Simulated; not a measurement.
# In4Ni2S8, r2SCAN: a self-consistent calculation at fixed positions

Program: an electronic-structure code (development build), plane waves with its own PAW datasets. The cell is strained, with displaced atoms. It was generated, and needn't be a real material.

## Input

Lengths are in Å, energies in eV and positions fractional. Keys for the starting density, mixing and convergence are left out.

```yaml
crystal:
  lattice:
    - [0.002825, 5.439, 5.428374]
    - [5.423116, -0.005745, 5.436945]
    - [5.448207, 5.472661, -0.030836]
  atoms:
    - { symbol: In, position: [0.624707, 0.644341, 0.60115] }
    - { symbol: In, position: [0.117368, 0.642352, 0.601838] }
    - { symbol: In, position: [0.619751, 0.618872, 0.145821] }
    - { symbol: In, position: [0.599365, 0.140027, 0.631811] }
    - { symbol: Ni, position: [0.986788, 0.027338, 0.983079] }
    - { symbol: Ni, position: [0.273423, 0.249721, 0.233261] }
    - { symbol: S, position: [0.368581, 0.41278, 0.371615] }
    - { symbol: S, position: [0.407, 0.884617, 0.848126] }
    - { symbol: S, position: [0.383076, 0.407732, 0.836196] }
    - { symbol: S, position: [0.886709, 0.39842, 0.855338] }
    - { symbol: S, position: [0.867572, 0.38694, 0.39757] }
    - { symbol: S, position: [0.874885, 0.872182, 0.848179] }
    - { symbol: S, position: [0.380258, 0.859652, 0.404113] }
    - { symbol: S, position: [0.847936, 0.885088, 0.369723] }
kpoints:
  mp_grid: { grid: [3, 3, 3], shift: [0.5, 0.5, 0.5] }
magnetization:
  spin_polarized: false
scf:
  occupations: { method: fermi_dirac }
  lower_state_search: "off"
hamiltonian:
  pseudopotentials: { kind: paw }
  xc: r2scan
basis:
  ecutwfc: 500
```

## Result

- Free energy: -41389.7154 eV per cell, -2956.4082 eV per atom (its zero depends on the PAW datasets)
- Energy extrapolated to zero smearing: -41389.4666 eV per cell
- Valence electrons: 136
- k-points at the start of the run: 14
- Spin: not polarised

Electrons near each atom are the smooth valence density's integral over a sphere (radii in Å: In 1.40, Ni 1.38, S 1.32). The spheres may overlap, only waves up to 11 Å⁻¹ are summed, and the values aren't ionic charges.

| Atom | Electrons |
|---|---|
| In 1 | 11.50 |
| In 2 | 11.39 |
| In 3 | 11.27 |
| In 4 | 11.36 |
| Ni 5 | 17.13 |
| Ni 6 | 17.06 |
| S 7 | 5.37 |
| S 8 | 5.29 |
| S 9 | 5.31 |
| S 10 | 5.28 |
| S 11 | 5.27 |
| S 12 | 5.25 |
| S 13 | 5.37 |
| S 14 | 5.29 |

Long-wave Fourier components of the smooth valence density, as its integral over the cell times exp(-iG·r), in electrons:

| h k l | d, Å | Re | Im |
|---|---|---|---|
| 0 0 1 | 6.324 | -3.84 | 1.13 |
| 0 1 0 | 6.285 | -0.52 | -0.63 |
| 1 1 1 | 6.277 | 1.44 | 0.78 |
| 1 0 0 | 6.272 | -3.89 | 0.75 |
| 1 0 1 | 5.458 | 2.53 | 3.65 |
| 1 1 0 | 5.448 | -1.02 | 0.97 |
| 0 1 1 | 5.434 | 3.33 | -3.25 |
| 0 1 -1 | 3.870 | 29.0 | -11.6 |
| 1 1 2 | 3.861 | 29.7 | 0.72 |
| 1 0 -1 | 3.855 | 29.5 | -3.66 |
| 2 1 1 | 3.842 | 29.3 | -0.31 |
| 1 -1 0 | 3.841 | 29.2 | 1.57 |
| 1 2 1 | 3.840 | 29.8 | -2.10 |
| 1 0 2 | 3.302 | 24.3 | 28.0 |

This state isn't known to be the ground state.
